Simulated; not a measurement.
# Ho5ReO6, PBE: a self-consistent calculation at fixed positions

Program: an electronic-structure code (development build), plane waves with its own PAW datasets. The cell is a known structure type with other elements put in, then strained and with its atoms displaced. It was generated, and needn't be a real material.

## Input

Lengths are in Å, energies in eV and positions fractional. Keys for the starting density, mixing and convergence are left out.

```yaml
crystal:
  lattice:
    - [2.818649, 4.658683, 0.098778]
    - [2.982006, -4.765095, -0.031826]
    - [1.988737, -0.115913, -5.632491]
  atoms:
    - { symbol: Ho, position: [0.654785, 0.30936, 0.00592] }
    - { symbol: Ho, position: [0.346698, 0.686034, 0.965794] }
    - { symbol: Ho, position: [0.867181, 0.229115, 0.49427] }
    - { symbol: Ho, position: [0.184442, 0.84811, 0.513008] }
    - { symbol: Ho, position: [0.490973, 0.524159, 0.483538] }
    - { symbol: Re, position: [0.992383, 0.978882, 0.042629] }
    - { symbol: O, position: [0.66268, 0.956423, 0.210529] }
    - { symbol: O, position: [0.1163, 0.370144, 0.776093] }
    - { symbol: O, position: [0.344981, 0.071224, 0.779057] }
    - { symbol: O, position: [0.929365, 0.66704, 0.229764] }
    - { symbol: O, position: [0.817811, 0.836419, 0.815822] }
    - { symbol: O, position: [0.213603, 0.203543, 0.198626] }
kpoints:
  mp_grid: { grid: [4, 4, 3], shift: [0.5, 0.5, 0.5] }
magnetization:
  spin_polarized: false
scf:
  occupations: { method: fermi_dirac }
  lower_state_search: "off"
hamiltonian:
  pseudopotentials: { kind: paw }
  xc: pbe
basis:
  ecutwfc: 420
```

## Result

- Free energy: -70865.2340 eV per cell, -5905.4362 eV per atom (its zero depends on the PAW datasets)
- Energy extrapolated to zero smearing: -70863.8415 eV per cell
- Valence electrons: 156
- k-points at the start of the run: 24
- Spin: not polarised

Electrons near each atom are the smooth valence density's integral over a sphere (radii in Å: Ho 1.40, Re 1.40, O 0.95). The spheres may overlap, only waves up to 11 Å⁻¹ are summed, and the values aren't ionic charges.

| Atom | Electrons |
|---|---|
| Ho 1 | 19.33 |
| Ho 2 | 19.35 |
| Ho 3 | 19.23 |
| Ho 4 | 19.30 |
| Ho 5 | 19.35 |
| Re 6 | 15.41 |
| O 7 | 5.85 |
| O 8 | 5.75 |
| O 9 | 5.76 |
| O 10 | 5.92 |
| O 11 | 5.81 |
| O 12 | 5.86 |

Long-wave Fourier components of the smooth valence density, as its integral over the cell times exp(-iG·r), in electrons:

| h k l | d, Å | Re | Im |
|---|---|---|---|
| 0 0 1 | 5.653 | 1.33 | -1.13 |
| 0 1 0 | 4.795 | 1.44 | 0.22 |
| 1 -1 0 | 4.708 | -2.88 | 1.53 |
| 1 0 0 | 4.694 | -0.47 | -4.90 |
| 0 1 1 | 4.343 | 3.48 | -0.34 |
| 1 0 1 | 4.187 | 2.00 | 2.13 |
| 1 -1 -1 | 3.669 | 1.40 | 3.22 |
| 1 -1 1 | 3.568 | -4.20 | -6.97 |
| 1 0 -1 | 3.222 | -16.5 | 6.66 |
| 0 1 -1 | 3.218 | 5.76 | 2.48 |
| 1 1 1 | 2.857 | -5.25 | 13.9 |
| 0 1 2 | 2.827 | -16.5 | -9.50 |
| 0 0 2 | 2.827 | 48.0 | 2.46 |
| 1 0 2 | 2.760 | -8.91 | -8.09 |

This state isn't known to be the ground state.
